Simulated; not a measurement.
# GaV4Se8, PBE: a self-consistent calculation at fixed positions

Program: an electronic-structure code (development build), plane waves with its own PAW datasets. The cell is disordered. It was generated, and needn't be a real material.

## Input

Lengths are in Å, energies in eV and positions fractional. Keys for the starting density, mixing and convergence are left out.

```yaml
crystal:
  lattice:
    - [5.636592, -0.79651, 0.795818]
    - [-1.339364, 6.416, -0.200383]
    - [0.802996, 0.011797, 8.113697]
  atoms:
    - { symbol: Ga, position: [0.457284, 0.049357, 0.272715] }
    - { symbol: V, position: [0.553143, 0.584468, 0.693858] }
    - { symbol: V, position: [0.549436, 0.47209, 0.143743] }
    - { symbol: V, position: [0.276568, 0.094056, 0.629888] }
    - { symbol: V, position: [0.993937, 0.433358, 0.87839] }
    - { symbol: Se, position: [0.323848, 0.66685, 0.427809] }
    - { symbol: Se, position: [0.805755, 0.94111, 0.878248] }
    - { symbol: Se, position: [0.006638, 0.335016, 0.211636] }
    - { symbol: Se, position: [0.881551, 0.643304, 0.368187] }
    - { symbol: Se, position: [0.912304, 0.351258, 0.556749] }
    - { symbol: Se, position: [0.328224, 0.755391, 0.042768] }
    - { symbol: Se, position: [0.990662, 0.945497, 0.143605] }
    - { symbol: Se, position: [0.734161, 0.966922, 0.467934] }
kpoints:
  mp_grid: { grid: [4, 3, 3], shift: [0.5, 0.0, 0.5] }
magnetization:
  spin_polarized: false
scf:
  occupations: { method: fermi_dirac, width: 0.0204 }
  lower_state_search: "off"
hamiltonian:
  pseudopotentials: { kind: paw }
  xc: pbe
basis:
  ecutwfc: 420
```

## Result

- Free energy: -59173.6452 eV per cell, -4551.8189 eV per atom (its zero depends on the PAW datasets)
- Energy extrapolated to zero smearing: -59173.6313 eV per cell
- Valence electrons: 193
- k-points at the start of the run: 18
- Spin: not polarised

Electrons near each atom are the smooth valence density's integral over a sphere (radii in Å: Ga 1.40, V 1.40, Se 1.40). The spheres may overlap, only waves up to 11 Å⁻¹ are summed, and the values aren't ionic charges.

| Atom | Electrons |
|---|---|
| Ga 1 | 11.91 |
| V 2 | 11.63 |
| V 3 | 11.65 |
| V 4 | 11.53 |
| V 5 | 11.61 |
| Se 6 | 15.10 |
| Se 7 | 14.91 |
| Se 8 | 15.06 |
| Se 9 | 15.20 |
| Se 10 | 15.08 |
| Se 11 | 15.02 |
| Se 12 | 15.04 |
| Se 13 | 15.13 |

Long-wave Fourier components of the smooth valence density, as its integral over the cell times exp(-iG·r), in electrons:

| h k l | d, Å | Re | Im |
|---|---|---|---|
| 0 0 1 | 7.922 | -12.1 | -28.4 |
| 0 1 0 | 6.163 | -1.49 | 16.2 |
| 1 0 0 | 5.258 | 17.7 | 12.6 |
| 0 1 1 | 4.945 | 11.5 | 2.68 |
| 1 0 1 | 4.940 | -0.82 | -12.5 |
| 1 -1 0 | 4.902 | -9.01 | 26.0 |
| 0 1 -1 | 4.787 | -2.99 | 6.82 |
| 1 -1 1 | 4.574 | 2.46 | 12.2 |
| 1 0 -1 | 3.977 | 11.3 | -4.14 |
| 0 0 2 | 3.961 | 5.22 | -5.68 |
| 1 -1 -1 | 3.855 | 18.0 | -9.38 |
| 1 0 2 | 3.588 | -17.6 | 9.75 |
| 1 1 0 | 3.463 | 0.75 | -15.6 |
| 1 -1 2 | 3.413 | -34.2 | 3.02 |

This state isn't known to be the ground state.
